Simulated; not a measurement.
# Rh9Sc3, r2SCAN: a self-consistent calculation at fixed positions

Program: an electronic-structure code (development build), plane waves with its own PAW datasets. The cell is a slab in vacuum. It was generated, and needn't be a real material.

## Input

Lengths are in Å, energies in eV and positions fractional. Keys for the starting density, mixing and convergence are left out.

```yaml
crystal:
  lattice:
    - [3.964194, 0.0, 0.0]
    - [0.102593, -3.850357, 0.0]
    - [0.0, 0.0, 20.695835]
  atoms:
    - { symbol: Rh, position: [0.570334, 0.522797, 0.143866] }
    - { symbol: Rh, position: [0.506943, 0.50877, 0.319596] }
    - { symbol: Rh, position: [0.508621, 0.489626, 0.495461] }
    - { symbol: Rh, position: [0.55449, 0.01441, 0.037828] }
    - { symbol: Rh, position: [0.502389, 0.991358, 0.229979] }
    - { symbol: Rh, position: [0.536797, 0.983006, 0.413615] }
    - { symbol: Rh, position: [0.018526, 0.492029, 0.051257] }
    - { symbol: Rh, position: [0.018513, 0.50592, 0.221374] }
    - { symbol: Rh, position: [0.045466, 0.558169, 0.41472] }
    - { symbol: Sc, position: [0.992935, 0.035853, 0.144033] }
    - { symbol: Sc, position: [0.050109, 0.99971, 0.327287] }
    - { symbol: Sc, position: [0.085197, 0.009492, 0.50453] }
kpoints:
  mp_grid: { grid: [5, 5, 1], shift: [0.0, 0.5, 0.0] }
magnetization:
  spin_polarized: false
scf:
  occupations: { method: fermi_dirac }
  lower_state_search: "off"
hamiltonian:
  pseudopotentials: { kind: paw }
  xc: r2scan
basis:
  ecutwfc: 500
```

## Result

- Free energy: -64160.5178 eV per cell, -5346.7098 eV per atom (its zero depends on the PAW datasets)
- Energy extrapolated to zero smearing: -64160.2960 eV per cell
- Valence electrons: 186
- k-points at the start of the run: 13
- Spin: not polarised

Electrons near each atom are the smooth valence density's integral over a sphere (radii in Å: Rh 1.40, Sc 1.40). The spheres may overlap, only waves up to 11 Å⁻¹ are summed, and the values aren't ionic charges.

| Atom | Electrons |
|---|---|
| Rh 1 | 16.58 |
| Rh 2 | 16.43 |
| Rh 3 | 16.49 |
| Rh 4 | 16.02 |
| Rh 5 | 16.53 |
| Rh 6 | 16.62 |
| Rh 7 | 16.17 |
| Rh 8 | 16.61 |
| Rh 9 | 16.63 |
| Sc 10 | 10.16 |
| Sc 11 | 9.96 |
| Sc 12 | 9.78 |

Long-wave Fourier components of the smooth valence density, as the integral over the cell of the density times exp(-iG·r), in electrons:

| h k l | d, Å | Re | Im |
|---|---|---|---|
| 0 0 1 | 20.696 | -14.2 | -107 |
| 0 0 2 | 10.348 | 15.9 | -2.78 |
| 0 0 3 | 6.899 | -15.1 | -32.1 |
| 0 0 4 | 5.174 | 16.5 | 3.86 |
| 0 0 5 | 4.139 | 5.18 | -22.2 |
| 1 0 0 | 3.963 | -15.4 | 1.62 |
| 1 0 1 | 3.892 | 9.14 | 18.7 |
| 1 0 -1 | 3.892 | 5.09 | 3.04 |
| 0 1 0 | 3.850 | -14.7 | 4.81 |
| 0 1 1 | 3.785 | 7.21 | 4.14 |
| 0 1 -1 | 3.785 | -1.54 | -15.2 |
| 1 0 2 | 3.701 | 6.71 | -4.64 |
| 1 0 -2 | 3.701 | -9.19 | 4.43 |
| 0 1 2 | 3.609 | -5.29 | 2.69 |

This state isn't known to be the ground state.
